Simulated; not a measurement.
# P3Ag3Ca3, PBE: a self-consistent calculation at fixed positions

Program: an electronic-structure code (development build), plane waves with its own PAW datasets. The cell is strained, with displaced atoms. It was generated, and needn't be a real material.

## Input

Lengths are in Å, energies in eV and positions fractional. Keys for the starting density, mixing and convergence are left out.

```yaml
crystal:
  lattice:
    - [6.877568, 0.030377, 0.052769]
    - [-3.412477, 5.989734, -0.00874]
    - [0.031264, 0.012072, 4.147658]
  atoms:
    - { symbol: P, position: [0.342036, 0.653729, 0.043454] }
    - { symbol: P, position: [0.652579, 0.395305, 0.978043] }
    - { symbol: Ag, position: [0.251304, 0.019909, 0.019645] }
    - { symbol: Ag, position: [0.776, 0.729538, 0.06783] }
    - { symbol: Ag, position: [0.042999, 0.273858, 0.039843] }
    - { symbol: Ca, position: [0.619328, 0.015183, 0.495957] }
    - { symbol: Ca, position: [0.418655, 0.39131, 0.474022] }
    - { symbol: Ca, position: [0.996299, 0.59724, 0.491766] }
    - { symbol: P, position: [0.984517, 0.000136, 0.48307] }
kpoints:
  mp_grid: { grid: [3, 3, 4], shift: [0.0, 0.5, 0.0] }
magnetization:
  spin_polarized: false
scf:
  occupations: { method: fermi_dirac }
  lower_state_search: "off"
hamiltonian:
  pseudopotentials: { kind: paw }
  xc: pbe
basis:
  ecutwfc: 420
```

## Result

- Free energy: -30493.1540 eV per cell, -3388.1282 eV per atom (its zero depends on the PAW datasets)
- Energy extrapolated to zero smearing: -30493.1514 eV per cell
- Valence electrons: 102
- k-points at the start of the run: 19
- Spin: not polarised

Electrons near each atom are the smooth valence density's integral over a sphere (radii in Å: P 1.39, Ag 1.40, Ca 1.40). The spheres may overlap, only waves up to 11 Å⁻¹ are summed, and the values aren't ionic charges.

| Atom | Electrons |
|---|---|
| P 1 | 4.56 |
| P 2 | 5.12 |
| Ag 3 | 18.15 |
| Ag 4 | 18.57 |
| Ag 5 | 18.24 |
| Ca 6 | 8.54 |
| Ca 7 | 8.76 |
| Ca 8 | 8.60 |
| P 9 | 4.73 |

Long-wave Fourier components of the smooth valence density, as the integral over the cell of the density times exp(-iG·r), in electrons:

| h k l | d, Å | Re | Im |
|---|---|---|---|
| 0 1 0 | 6.005 | 5.61 | -2.52 |
| 1 0 0 | 5.990 | 13.4 | -2.71 |
| 1 -1 0 | 5.945 | 17.4 | -6.09 |
| 0 0 1 | 4.147 | 25.3 | -14.3 |
| 1 1 0 | 3.473 | -21.2 | -12.3 |
| 1 -2 0 | 3.447 | -17.3 | -10.7 |
| 2 -1 0 | 3.438 | -5.57 | 12.8 |
| 1 0 1 | 3.436 | 15.4 | -10.1 |
| 0 1 1 | 3.422 | 10.5 | -0.86 |
| 1 -1 1 | 3.418 | 16.4 | -10.2 |
| 0 1 -1 | 3.403 | 5.83 | -1.52 |
| 1 -1 -1 | 3.385 | 14.9 | 3.16 |
| 1 0 -1 | 3.384 | 11.7 | -2.84 |
| 0 2 0 | 3.002 | -1.85 | -3.32 |

This state isn't known to be the ground state.
